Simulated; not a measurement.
# Cl4Sm2, r2SCAN: a self-consistent calculation at fixed positions

Program: an electronic-structure code (development build), plane waves with its own PAW datasets. The cell is a known structure type with other elements put in, at an estimated volume. It was generated, and needn't be a real material.

## Input

Lengths are in Å, energies in eV and positions fractional. Keys for the starting density, mixing and convergence are left out.

```yaml
crystal:
  lattice:
    - [0.0, 6.06165225, 0.0]
    - [6.06165225, 0.0, 0.0]
    - [3.03082662, 3.03082662, -4.87504519]
  atoms:
    - { symbol: Cl, position: [0.375, 0.3522, 0.75] }
    - { symbol: Cl, position: [0.6478, 0.125, 0.25] }
    - { symbol: Cl, position: [0.875, 0.8978, 0.75] }
    - { symbol: Cl, position: [0.1022, 0.625, 0.25] }
    - { symbol: Sm, position: [0.0, 0.0, 0.0] }
    - { symbol: Sm, position: [0.75, 0.25, 0.5] }
kpoints:
  mp_grid: { grid: [4, 4, 4], shift: [0.0, 0.0, 0.5] }
magnetization:
  spin_polarized: true
  magnetic_field: 7.38
scf:
  occupations: { method: fermi_dirac, width: 0.039 }
hamiltonian:
  pseudopotentials: { kind: paw }
  xc: r2scan
basis:
  ecutwfc: 500
```

## Result

- Free energy: -20860.3536 eV per cell, -3476.7256 eV per atom (its zero depends on the PAW datasets)
- Energy extrapolated to zero smearing: -20860.3535 eV per cell
- Valence electrons: 60
- k-points at the start of the run: 32 (the crystal's symmetry wasn't imposed)
- Spin: collinear
- Total spin moment of the cell: about 12.0 μB

Electrons near each atom are the smooth valence density's integral over a sphere (radii in Å: Cl 1.28, Sm 1.40). The spheres may overlap, only waves up to 11 Å⁻¹ are summed, and the values aren't ionic charges. The spin moments are the program's own, from other spheres that don't overlap.

| Atom | Electrons | Spin moment, μB |
|---|---|---|
| Cl 1 | 6.47 | -0.02 |
| Cl 2 | 6.47 | -0.02 |
| Cl 3 | 6.46 | -0.02 |
| Cl 4 | 6.47 | -0.02 |
| Sm 5 | 14.30 | 5.53 |
| Sm 6 | 14.30 | 5.53 |

Long-wave Fourier components of the smooth valence density, as its integral over the cell times exp(-iG·r), in electrons:

| h k l | d, Å | Re | Im |
|---|---|---|---|
| 0 1 1 | 5.148 | 13.7 | 13.7 |
| 1 0 1 | 5.148 | 13.7 | -13.7 |
| 0 1 0 | 5.148 | 13.7 | -13.7 |
| 1 0 0 | 5.148 | 13.7 | 13.7 |
| 1 1 2 | 3.219 | 18.9 | -15.5 |
| 1 -1 1 | 3.219 | 18.9 | 15.5 |
| 1 -1 -1 | 3.219 | 19.0 | -15.5 |
| 1 1 0 | 3.219 | 19.0 | 15.5 |
| 0 2 1 | 3.031 | 3.88 | 0.01 |
| 2 0 1 | 3.031 | 3.88 | 0.00 |
| 0 1 2 | 2.864 | 7.80 | -7.79 |
| 1 0 2 | 2.864 | 7.80 | 7.80 |
| 0 1 -1 | 2.864 | 7.79 | 7.80 |
| 1 0 -1 | 2.864 | 7.80 | -7.80 |

This state isn't known to be the ground state. An open f shell has many self-consistent states, and a run often ends in a higher one.
